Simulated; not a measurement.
# K4I2Cl, r2SCAN: a self-consistent calculation at fixed positions

Program: an electronic-structure code (development build), plane waves with its own PAW datasets. The cell is a crystal's, with a point defect. It was generated, and needn't be a real material.

## Input

Lengths are in Å, energies in eV and positions fractional. Keys for the starting density, mixing and convergence are left out.

```yaml
crystal:
  lattice:
    - [7.055774, -0.096377, 0.035743]
    - [-0.096377, 7.098055, 0.075676]
    - [0.035743, 0.075676, 6.958438]
  atoms:
    - { symbol: K, position: [0.961067, 0.023482, 0.981514] }
    - { symbol: K, position: [0.482594, 0.494552, 0.978544] }
    - { symbol: K, position: [0.496596, 0.01821, 0.461913] }
    - { symbol: K, position: [0.047092, 0.528984, 0.470436] }
    - { symbol: I, position: [0.024716, 0.489694, 0.973245] }
    - { symbol: I, position: [0.499774, 0.033978, 0.058508] }
    - { symbol: Cl, position: [0.496254, 0.529563, 0.492669] }
kpoints:
  mp_grid: { grid: [3, 3, 3], shift: [0.0, 0.0, 0.5] }
magnetization:
  spin_polarized: false
scf:
  occupations: { method: fermi_dirac }
  lower_state_search: "off"
hamiltonian:
  pseudopotentials: { kind: paw }
  xc: r2scan
total_charge: 1
basis:
  ecutwfc: 500
```

## Result

- Free energy: -22323.3398 eV per cell, -3189.0485 eV per atom (its zero depends on the PAW datasets)
- Energy extrapolated to zero smearing: -22323.3398 eV per cell
- Valence electrons: 76
- k-points at the start of the run: 14
- Spin: not polarised

Electrons near each atom are the smooth valence density's integral over a sphere (radii in Å: K 1.40, I 1.40, Cl 1.28). The spheres may overlap, only waves up to 11 Å⁻¹ are summed, and the values aren't ionic charges.

| Atom | Electrons |
|---|---|
| K 1 | 7.80 |
| K 2 | 7.81 |
| K 3 | 7.85 |
| K 4 | 7.79 |
| I 5 | 15.13 |
| I 6 | 15.17 |
| Cl 7 | 6.17 |

Long-wave Fourier components of the smooth valence density, as its integral over the cell times exp(-iG·r), in electrons:

| h k l | d, Å | Re | Im |
|---|---|---|---|
| 0 1 0 | 7.095 | -6.92 | -3.97 |
| 1 0 0 | 7.053 | -7.41 | -3.96 |
| 0 0 1 | 6.957 | 23.6 | -4.59 |
| 1 -1 0 | 5.072 | -22.3 | 4.31 |
| 0 1 1 | 5.022 | 4.00 | -14.0 |
| 1 0 1 | 4.980 | 6.30 | 8.90 |
| 1 1 0 | 4.935 | -21.2 | 8.71 |
| 1 0 -1 | 4.927 | 6.54 | -6.83 |
| 0 1 -1 | 4.914 | 5.30 | 1.07 |
| 1 -1 -1 | 4.114 | -2.71 | -4.18 |
| 1 -1 1 | 4.083 | -6.27 | 8.44 |
| 1 1 1 | 4.069 | -3.76 | 8.70 |
| 1 1 -1 | 3.983 | -6.05 | -3.63 |
| 0 2 0 | 3.547 | 48.3 | -9.55 |

This state isn't known to be the ground state.
